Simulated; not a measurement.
# NbYF6, r2SCAN with spin-orbit coupling: a self-consistent calculation at fixed positions

Program: an electronic-structure code (development build), plane waves with its own PAW datasets. The cell is a known structure type with other elements put in, at an estimated volume. It was generated, and needn't be a real material.

## Input

Lengths are in Å, energies in eV and positions fractional. Keys for the starting density, mixing and convergence are left out.

```yaml
crystal:
  lattice:
    - [0.0, 5.769729, 0.0]
    - [5.769729, 0.0, 0.0]
    - [2.884865, 2.884865, -4.401603]
  atoms:
    - { symbol: Nb, position: [0.0, 0.0, 0.0], spin: 1, spin_axis: [0.48068, 0.48068, -0.73341] }
    - { symbol: "Y", position: [0.5, 0.5, 0.0] }
    - { symbol: F, position: [0.244, 0.244, 0.0] }
    - { symbol: F, position: [0.244, 0.756, 0.0] }
    - { symbol: F, position: [0.756, 0.756, 0.0] }
    - { symbol: F, position: [0.756, 0.244, 0.0] }
    - { symbol: F, position: [0.216, 0.216, 0.568] }
    - { symbol: F, position: [0.784, 0.784, 0.432] }
kpoints:
  mp_grid: { grid: [4, 4, 4], shift: [0.0, 0.0, 0.5] }
magnetization:
  noncollinear: true
  spin_orbit: true
scf:
  occupations: { method: fermi_dirac }
hamiltonian:
  pseudopotentials: { kind: paw_fr }
  xc: r2scan
basis:
  ecutwfc: 500
```

## Result

- Free energy: -13281.9946 eV per cell, -1660.2493 eV per atom (its zero depends on the PAW datasets)
- Energy extrapolated to zero smearing: -13281.9598 eV per cell
- Valence electrons: 66
- k-points at the start of the run: 20
- Spin: spinor wavefunctions
- Total spin moment of the cell: about (1.0, 1.0, -1.5) μB

Electrons near each atom are the smooth valence density's integral over a sphere (radii in Å: Nb 1.40, Y 1.40, F 0.96). The spheres may overlap, only waves up to 11 Å⁻¹ are summed, and the values aren't ionic charges. The spin moments are the program's own, under a smooth weight round each atom that overlaps its neighbours', so an atom can show some of a neighbour's spin and they needn't add up to the total.

| Atom | Electrons | Spin moment (x, y, z), μB |
|---|---|---|
| Nb 1 | 12.22 | 0.59, 0.59, -0.90 |
| Y 2 | 9.03 | 0.03, 0.03, -0.04 |
| F 3 | 6.83 | 0.06, 0.06, -0.09 |
| F 4 | 6.83 | 0.08, 0.08, -0.12 |
| F 5 | 6.83 | 0.06, 0.06, -0.09 |
| F 6 | 6.83 | 0.08, 0.08, -0.12 |
| F 7 | 6.80 | 0.06, 0.06, -0.10 |
| F 8 | 6.80 | 0.06, 0.06, -0.10 |

Long-wave Fourier components of the smooth valence density, as its integral over the cell times exp(-iG·r), in electrons:

| h k l | d, Å | Re | Im |
|---|---|---|---|
| 0 1 1 | 4.826 | 5.70 | 0.00 |
| 1 0 1 | 4.826 | 5.70 | 0.00 |
| 0 1 0 | 4.826 | 5.70 | 0.00 |
| 1 0 0 | 4.826 | 5.70 | 0.00 |
| 0 0 1 | 4.402 | 30.2 | 0.00 |
| 1 -1 0 | 4.080 | 27.9 | 0.00 |
| 1 1 1 | 4.080 | 28.1 | 0.00 |
| 1 1 2 | 2.992 | 2.01 | 0.00 |
| 1 -1 1 | 2.992 | 1.94 | 0.00 |
| 1 -1 -1 | 2.992 | 1.94 | 0.00 |
| 1 1 0 | 2.992 | 2.01 | 0.00 |
| 0 2 1 | 2.885 | 0.71 | 0.00 |
| 2 0 1 | 2.885 | 0.71 | 0.00 |
| 0 1 2 | 2.616 | -4.04 | 0.00 |

This state isn't known to be the ground state.
